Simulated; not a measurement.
# Se6Zr2, a composed functional: a self-consistent calculation at fixed positions

Program: an electronic-structure code (development build), plane waves with its own PAW datasets. The cell is strained, with displaced atoms. It was generated, and needn't be a real material.

## Input

Lengths are in Å, energies in eV and positions fractional. Keys for the starting density, mixing and convergence are left out.

```yaml
crystal:
  lattice:
    - [5.523008, -0.085576, -0.076178]
    - [-0.059634, 4.037123, -0.07896]
    - [-1.391163, -0.17672, 9.222202]
  atoms:
    - { symbol: Se, position: [0.875854, 0.772751, 0.161074] }
    - { symbol: Se, position: [0.133313, 0.253171, 0.836821] }
    - { symbol: Se, position: [0.458116, 0.748797, 0.170397] }
    - { symbol: Se, position: [0.545153, 0.254748, 0.819045] }
    - { symbol: Zr, position: [0.726884, 0.251885, 0.3441] }
    - { symbol: Zr, position: [0.285769, 0.782643, 0.658801] }
    - { symbol: Se, position: [0.772614, 0.764737, 0.549418] }
    - { symbol: Se, position: [0.246408, 0.244076, 0.457888] }
kpoints:
  mp_grid: { grid: [4, 5, 2], shift: [0.5, 0.5, 0.0] }
magnetization:
  spin_polarized: false
scf:
  occupations: { method: cold, width: 0.0237 }
  lower_state_search: "off"
hamiltonian:
  pseudopotentials: { kind: paw }
  xc: { exchange: b88, correlation: pbe }
basis:
  ecutwfc: 420
```

## Result

- Free energy: -41285.7368 eV per cell, -5160.7171 eV per atom (its zero depends on the PAW datasets)
- Energy extrapolated to zero smearing: -41285.7368 eV per cell
- Valence electrons: 120
- k-points at the start of the run: 20
- Spin: not polarised

Electrons near each atom are the smooth valence density's integral over a sphere (radii in Å: Se 1.40, Zr 1.40). The spheres may overlap, only waves up to 11 Å⁻¹ are summed, and the values aren't ionic charges.

| Atom | Electrons |
|---|---|
| Se 1 | 15.03 |
| Se 2 | 15.05 |
| Se 3 | 15.03 |
| Se 4 | 15.09 |
| Zr 5 | 9.83 |
| Zr 6 | 9.93 |
| Se 7 | 15.09 |
| Se 8 | 15.10 |

Long-wave Fourier components of the smooth valence density, as its integral over the cell times exp(-iG·r), in electrons:

| h k l | d, Å | Re | Im |
|---|---|---|---|
| 0 0 1 | 9.196 | -11.6 | 1.34 |
| 1 0 0 | 5.447 | -8.72 | -0.31 |
| 1 0 -1 | 5.064 | -19.5 | 0.67 |
| 0 0 2 | 4.598 | -12.0 | -2.12 |
| 1 0 1 | 4.383 | 13.6 | -0.91 |
| 0 1 0 | 4.033 | 4.26 | -0.33 |
| 1 0 -2 | 3.837 | -1.46 | -0.64 |
| 0 1 -1 | 3.751 | -25.3 | 1.57 |
| 0 1 1 | 3.638 | 21.8 | 0.77 |
| 1 -1 0 | 3.299 | 22.2 | -0.73 |
| 1 0 2 | 3.260 | 19.1 | -0.51 |
| 1 1 0 | 3.186 | -19.4 | 1.73 |
| 1 -1 -1 | 3.172 | -14.9 | 2.52 |
| 1 1 -1 | 3.138 | 13.2 | 1.23 |

This state isn't known to be the ground state.
